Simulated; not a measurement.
# Ni9Ce2, a composed functional: a self-consistent calculation at fixed positions

Program: an electronic-structure code (development build), plane waves with its own PAW datasets. The cell is a crystal's, with a point defect. It was generated, and needn't be a real material.

## Input

Lengths are in Å, energies in eV and positions fractional. Keys for the starting density, mixing and convergence are left out.

```yaml
crystal:
  lattice:
    - [2.584045, 4.398076, -0.072793]
    - [-2.674632, 4.450377, 0.012764]
    - [-0.11116, -3.006745, 8.45922]
  atoms:
    - { symbol: Ni, position: [0.525099, 0.089154, 0.218593] }
    - { symbol: Ni, position: [0.586764, 0.659362, 0.258049] }
    - { symbol: Ni, position: [0.045749, 0.620722, 0.228171] }
    - { symbol: Ni, position: [0.386791, 0.895011, 0.767469] }
    - { symbol: Ni, position: [0.898094, 0.436735, 0.749152] }
    - { symbol: Ni, position: [0.431287, 0.415727, 0.758333] }
    - { symbol: Ni, position: [0.266354, 0.397366, 0.020854] }
    - { symbol: Ni, position: [0.698706, 0.696378, 0.97676] }
    - { symbol: Ce, position: [0.154544, 0.129301, 0.406611] }
    - { symbol: Ce, position: [0.964558, 0.009725, 0.001609] }
    - { symbol: Ni, position: [0.559772, 0.448018, 0.490181] }
kpoints:
  mp_grid: { grid: [4, 4, 2], shift: [0.5, 0.5, 0.5] }
magnetization:
  spin_polarized: false
scf:
  occupations: { method: fermi_dirac, width: 0.021 }
  lower_state_search: "off"
hamiltonian:
  pseudopotentials: { kind: paw }
  xc:
    exchange: { pbe: { weight: 1.0, kappa: 0.957, mu: 0.2201 } }
    correlation: pbesol
basis:
  ecutwfc: 420
```

## Result

- Free energy: -65799.3837 eV per cell, -5981.7622 eV per atom (its zero depends on the PAW datasets)
- Energy extrapolated to zero smearing: -65799.3728 eV per cell
- Valence electrons: 186
- k-points at the start of the run: 16
- Spin: not polarised

Electrons near each atom are the smooth valence density's integral over a sphere (radii in Å: Ni 1.38, Ce 1.40). The spheres may overlap, only waves up to 11 Å⁻¹ are summed, and the values aren't ionic charges.

| Atom | Electrons |
|---|---|
| Ni 1 | 17.77 |
| Ni 2 | 17.64 |
| Ni 3 | 17.74 |
| Ni 4 | 17.50 |
| Ni 5 | 17.54 |
| Ni 6 | 17.43 |
| Ni 7 | 17.70 |
| Ni 8 | 17.96 |
| Ce 9 | 9.36 |
| Ce 10 | 9.39 |
| Ni 11 | 17.35 |

Long-wave Fourier components of the smooth valence density, as its integral over the cell times exp(-iG·r), in electrons:

| h k l | d, Å | Re | Im |
|---|---|---|---|
| 0 0 1 | 8.435 | 26.3 | -6.28 |
| 0 1 0 | 4.504 | -42.3 | 5.86 |
| 1 0 0 | 4.383 | -37.1 | -0.62 |
| 1 1 -1 | 4.368 | -53.4 | -0.53 |
| 1 0 -1 | 4.269 | 2.97 | -0.39 |
| 0 1 -1 | 4.260 | -10.9 | 23.8 |
| 0 0 2 | 4.218 | -35.6 | 5.00 |
| 1 1 0 | 4.157 | -20.4 | -10.2 |
| 0 1 1 | 3.737 | 15.3 | 3.78 |
| 1 1 -2 | 3.649 | -1.42 | 4.07 |
| 1 0 1 | 3.596 | 14.6 | -4.00 |
| 1 0 -2 | 3.414 | 14.1 | 8.26 |
| 0 1 -2 | 3.352 | 3.29 | -14.0 |
| 1 1 1 | 3.308 | -7.85 | 27.0 |

This state isn't known to be the ground state.
